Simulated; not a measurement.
# K2Sb2Al2O7As, a composed functional: a self-consistent calculation at fixed positions

Program: an electronic-structure code (development build), plane waves with its own PAW datasets. The cell is a crystal's, with a point defect. It was generated, and needn't be a real material.

## Input

Lengths are in Å, energies in eV and positions fractional. Keys for the starting density, mixing and convergence are left out.

```yaml
crystal:
  lattice:
    - [5.881704, 0.010187, 0.011115]
    - [-2.93203, 5.078353, -0.006111]
    - [0.015876, -0.000913, 8.485031]
  atoms:
    - { symbol: K, position: [0.352682, 0.673154, 0.570161] }
    - { symbol: K, position: [0.654841, 0.343586, 0.416211] }
    - { symbol: Sb, position: [0.32102, 0.668625, 0.170363] }
    - { symbol: Sb, position: [0.70285, 0.367168, 0.855004] }
    - { symbol: Al, position: [0.941133, 0.975631, 0.200813] }
    - { symbol: Al, position: [0.970406, 0.010351, 0.786265] }
    - { symbol: O, position: [0.189809, 0.810204, 0.299297] }
    - { symbol: O, position: [0.122471, 0.30191, 0.281283] }
    - { symbol: O, position: [0.645594, 0.814375, 0.29432] }
    - { symbol: O, position: [0.83655, 0.171452, 0.686919] }
    - { symbol: O, position: [0.332481, 0.136048, 0.717189] }
    - { symbol: O, position: [0.82195, 0.654247, 0.697083] }
    - { symbol: O, position: [0.006268, 0.998734, 0.003288] }
    - { symbol: As, position: [0.891489, 0.653443, 0.049001] }
kpoints:
  mp_grid: { grid: [4, 4, 2], shift: [0.0, 0.5, 0.0] }
magnetization:
  spin_polarized: false
scf:
  occupations: { method: fermi_dirac }
  lower_state_search: "off"
hamiltonian:
  pseudopotentials: { kind: paw }
  xc: { exchange: { rpw86: 0.18, b88: 0.82 }, correlation: pbesol }
total_charge: -2
basis:
  ecutwfc: 420
```

## Result

- Free energy: -26083.0883 eV per cell, -1863.0777 eV per atom (its zero depends on the PAW datasets)
- Energy extrapolated to zero smearing: -26083.0302 eV per cell
- Valence electrons: 113
- k-points at the start of the run: 16
- Spin: not polarised

Electrons near each atom are the smooth valence density's integral over a sphere (radii in Å: K 1.40, Sb 1.40, Al 1.40, O 0.95, As 1.40). The spheres may overlap, only waves up to 11 Å⁻¹ are summed, and the values aren't ionic charges.

| Atom | Electrons |
|---|---|
| K 1 | 7.86 |
| K 2 | 7.85 |
| Sb 3 | 13.96 |
| Sb 4 | 13.55 |
| Al 5 | 4.37 |
| Al 6 | 3.44 |
| O 7 | 5.85 |
| O 8 | 5.74 |
| O 9 | 5.86 |
| O 10 | 5.74 |
| O 11 | 5.63 |
| O 12 | 5.73 |
| O 13 | 5.93 |
| As 14 | 15.17 |

Long-wave Fourier components of the smooth valence density, as its integral over the cell times exp(-iG·r), in electrons:

| h k l | d, Å | Re | Im |
|---|---|---|---|
| 0 0 1 | 8.485 | 11.4 | -6.36 |
| 1 0 0 | 5.099 | 6.78 | 9.96 |
| 1 -1 0 | 5.083 | -6.46 | -12.4 |
| 0 1 0 | 5.083 | -14.2 | 13.0 |
| 1 0 1 | 4.377 | -2.84 | 6.39 |
| 1 -1 1 | 4.367 | 21.7 | -12.3 |
| 1 0 -1 | 4.364 | 33.7 | 9.34 |
| 0 1 -1 | 4.361 | -25.8 | 5.77 |
| 0 1 1 | 4.360 | 18.1 | 10.3 |
| 1 -1 -1 | 4.354 | -12.7 | -15.1 |
| 0 0 2 | 4.242 | -14.5 | -6.79 |
| 1 0 2 | 3.266 | -7.13 | 2.08 |
| 1 -1 2 | 3.263 | 16.1 | -12.3 |
| 0 1 -2 | 3.257 | -25.8 | 4.61 |

This state isn't known to be the ground state.
